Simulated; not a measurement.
# Ti2O4Li2, r2SCAN: a self-consistent calculation at fixed positions

Program: an electronic-structure code (development build), plane waves with its own PAW datasets. The cell is a known structure type with other elements put in, at an estimated volume. It was generated, and needn't be a real material.

## Input

Lengths are in Å, energies in eV and positions fractional. Keys for the starting density, mixing and convergence are left out.

```yaml
crystal:
  lattice:
    - [2.70504064, 0.0, 0.0]
    - [-1.35252082, 2.34263865, 0.0]
    - [0.0, 0.0, 10.66179671]
  atoms:
    - { symbol: Ti, position: [0.6667, 0.3333, 0.25], spin: 1.0 }
    - { symbol: Ti, position: [0.3334, 0.6667, 0.75], spin: -1.0 }
    - { symbol: O, position: [0.3333, 0.6667, 0.1418] }
    - { symbol: O, position: [0.6666, 0.3333, 0.6418] }
    - { symbol: O, position: [0.3333, 0.6667, 0.3582] }
    - { symbol: O, position: [0.6667, 0.3334, 0.8582] }
    - { symbol: Li, position: [0.0, 0.0, 0.0] }
    - { symbol: Li, position: [0.0, 0.0, 0.5] }
kpoints:
  mp_grid: { grid: [8, 8, 2], shift: [0.0, 0.0, 0.0] }
magnetization:
  spin_polarized: true
scf:
  occupations: { method: fermi_dirac, width: 0.0613 }
hamiltonian:
  pseudopotentials: { kind: paw }
  xc: r2scan
basis:
  ecutwfc: 500
```

## Result

- Free energy: -7704.1844 eV per cell, -963.0230 eV per atom (its zero depends on the PAW datasets)
- Energy extrapolated to zero smearing: -7704.1789 eV per cell
- Valence electrons: 54
- k-points at the start of the run: 68
- Spin: collinear
- Total spin moment of the cell: about 0.0 μB

Electrons near each atom are the smooth valence density's integral over a sphere (radii in Å: Ti 1.40, O 0.95, Li 1.40). The spheres may overlap, only waves up to 11 Å⁻¹ are summed, and the values aren't ionic charges. The spin moments are the program's own, from other spheres that don't overlap.

| Atom | Electrons | Spin moment, μB |
|---|---|---|
| Ti 1 | 12.63 | 0.52 |
| Ti 2 | 12.63 | -0.52 |
| O 3 | 5.90 | 0.02 |
| O 4 | 5.90 | -0.02 |
| O 5 | 5.90 | 0.02 |
| O 6 | 5.90 | -0.02 |
| Li 7 | 3.15 | 0.00 |
| Li 8 | 3.15 | 0.00 |

Long-wave Fourier components of the smooth valence density, as the integral over the cell of the density times exp(-iG·r), in electrons:

| h k l | d, Å | Re | Im |
|---|---|---|---|
| 0 0 2 | 5.331 | -19.7 | 0.00 |
| 0 0 4 | 2.665 | 1.46 | 0.00 |
| 0 1 0 | 2.343 | -9.98 | 0.00 |
| 1 -1 0 | 2.343 | -9.98 | 0.00 |
| 1 0 0 | 2.343 | -9.98 | 0.00 |
| 0 1 1 | 2.288 | -0.07 | 0.00 |
| 0 1 -1 | 2.288 | 0.07 | 0.00 |
| 1 -1 1 | 2.288 | -0.07 | 0.01 |
| 1 -1 -1 | 2.288 | 0.07 | -0.01 |
| 1 0 1 | 2.288 | 0.07 | 0.00 |
| 1 0 -1 | 2.288 | -0.07 | 0.01 |
| 0 1 2 | 2.145 | 9.81 | 0.00 |
| 0 1 -2 | 2.145 | 9.81 | 0.00 |
| 1 -1 2 | 2.145 | 9.81 | 0.00 |

This state isn't known to be the ground state.
